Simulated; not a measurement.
# ZrGaNi2, a composed functional: a self-consistent calculation at fixed positions

Program: an electronic-structure code (development build), plane waves with its own PAW datasets. The cell matches entry 1522464 of the Crystallography Open Database, at 0.981 times its volume per atom.

## Input

Lengths are in Å, energies in eV and positions fractional. Keys for the starting density, mixing and convergence are left out.

```yaml
crystal:
  lattice:
    - [0.0, 3.031499, 3.031499]
    - [3.031499, 0.0, 3.031499]
    - [3.031499, 3.031499, 0.0]
  atoms:
    - { symbol: Zr, position: [0.5, 0.5, 0.5] }
    - { symbol: Ga, position: [0.0, 0.0, 0.0] }
    - { symbol: Ni, position: [0.25, 0.25, 0.25] }
    - { symbol: Ni, position: [0.75, 0.75, 0.75] }
kpoints:
  mp_grid: { grid: [3, 3, 3], shift: [0, 0, 0] }
magnetization:
  spin_polarized: false
scf:
  occupations: { method: fermi_dirac, width: 0.0264 }
hamiltonian:
  pseudopotentials: { kind: paw }
  xc:
    exchange: pbe
    correlation: pbe
    exx: { coeff: 0.205, omega: 0.316 }
basis:
  ecutwfc: 420
```

## Result

The hybrid ran on the mesh above. Its free energy and density were then corrected to a 5×5×5 mesh, by adding the change that a PBE run showed between the two meshes.

- Free energy: -19647.2723 eV per cell, -4911.8181 eV per atom (its zero depends on the PAW datasets)
- Valence electrons: 61
- k-points at the start of the run: 4
- Spin: not polarised

Electrons near each atom are the smooth valence density's integral over a sphere (radii in Å: Zr 1.40, Ga 1.40, Ni 1.38). The spheres may overlap, only waves up to 11 Å⁻¹ are summed, and the values aren't ionic charges.

| Atom | Electrons |
|---|---|
| Zr 1 | 10.24 |
| Ga 2 | 12.33 |
| Ni 3 | 17.93 |
| Ni 4 | 17.93 |

Long-wave Fourier components of the smooth valence density, as its integral over the cell times exp(-iG·r), in electrons:

| h k l | d, Å | Re | Im |
|---|---|---|---|
| 0 0 1 | 3.501 | 2.90 | 0.00 |
| 0 1 0 | 3.501 | 2.90 | 0.00 |
| 1 0 0 | 3.501 | 2.90 | 0.00 |
| 1 1 1 | 3.501 | 2.90 | 0.00 |
| 0 1 1 | 3.031 | -12.4 | 0.00 |
| 1 0 1 | 3.031 | -12.4 | 0.00 |
| 1 1 0 | 3.031 | -12.4 | 0.00 |
| 0 1 -1 | 2.144 | 33.0 | 0.00 |
| 1 0 -1 | 2.144 | 33.0 | 0.00 |
| 1 1 2 | 2.144 | 33.0 | 0.00 |
| 1 2 1 | 2.144 | 33.0 | 0.00 |
| 1 -1 0 | 2.144 | 33.0 | 0.00 |
| 2 1 1 | 2.144 | 33.0 | 0.00 |
| 0 1 2 | 1.828 | 3.87 | 0.00 |

This state isn't known to be the ground state.
